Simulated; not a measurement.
# P2K4Be, PBE: a self-consistent calculation at fixed positions

Program: an electronic-structure code (development build), plane waves with its own PAW datasets. The cell is strained, with displaced atoms. It was generated, and needn't be a real material.

## Input

Lengths are in Å, energies in eV and positions fractional. Keys for the starting density, mixing and convergence are left out.

```yaml
crystal:
  lattice:
    - [5.534797, -0.098166, -0.053484]
    - [-2.852413, 4.859866, -0.003847]
    - [-0.023506, -3.260139, 8.380279]
  atoms:
    - { symbol: P, position: [0.022381, 0.142923, 0.240965] }
    - { symbol: P, position: [0.906798, 0.870211, 0.767044] }
    - { symbol: K, position: [0.385755, 0.701162, 0.115821] }
    - { symbol: K, position: [0.614037, 0.235945, 0.861905] }
    - { symbol: K, position: [0.195771, 0.439374, 0.624277] }
    - { symbol: K, position: [0.825237, 0.592029, 0.374317] }
    - { symbol: Be, position: [0.030896, 0.994161, 0.032301] }
kpoints:
  mp_grid: { grid: [4, 4, 2], shift: [0.5, 0.0, 0.0] }
magnetization:
  spin_polarized: false
scf:
  occupations: { method: methfessel_paxton, width: 0.0855 }
  lower_state_search: "off"
hamiltonian:
  pseudopotentials: { kind: paw }
  xc: pbe
basis:
  ecutwfc: 420
```

## Result

- Free energy: -7757.1776 eV per cell, -1108.1682 eV per atom (its zero depends on the PAW datasets)
- Energy extrapolated to zero smearing: -7757.1776 eV per cell
- Valence electrons: 48
- k-points at the start of the run: 16
- Spin: not polarised

Electrons near each atom are the smooth valence density's integral over a sphere (radii in Å: P 1.39, K 1.40, Be 1.31). The spheres may overlap, only waves up to 11 Å⁻¹ are summed, and the values aren't ionic charges.

| Atom | Electrons |
|---|---|
| P 1 | 4.61 |
| P 2 | 4.32 |
| K 3 | 7.87 |
| K 4 | 7.86 |
| K 5 | 7.85 |
| K 6 | 7.84 |
| Be 7 | 2.19 |

Long-wave Fourier components of the smooth valence density, as its integral over the cell times exp(-iG·r), in electrons:

| h k l | d, Å | Re | Im |
|---|---|---|---|
| 0 0 1 | 8.358 | 2.29 | 0.45 |
| 1 -1 0 | 4.790 | 0.85 | 2.98 |
| 0 1 -1 | 4.734 | 0.55 | -1.56 |
| 1 0 0 | 4.622 | 2.88 | 0.86 |
| 1 -1 1 | 4.524 | -2.84 | -0.25 |
| 0 1 0 | 4.470 | -7.47 | 0.68 |
| 1 0 -1 | 4.454 | -9.00 | 1.69 |
| 0 0 2 | 4.179 | -5.88 | -0.15 |
| 1 -1 -1 | 3.866 | -5.01 | 2.85 |
| 0 1 -2 | 3.840 | -8.69 | -0.92 |
| 1 0 1 | 3.731 | -8.18 | -1.76 |
| 1 0 -2 | 3.479 | 14.7 | -2.70 |
| 1 -1 2 | 3.475 | 17.6 | -1.29 |
| 0 1 1 | 3.448 | 15.1 | 0.89 |

This state isn't known to be the ground state.
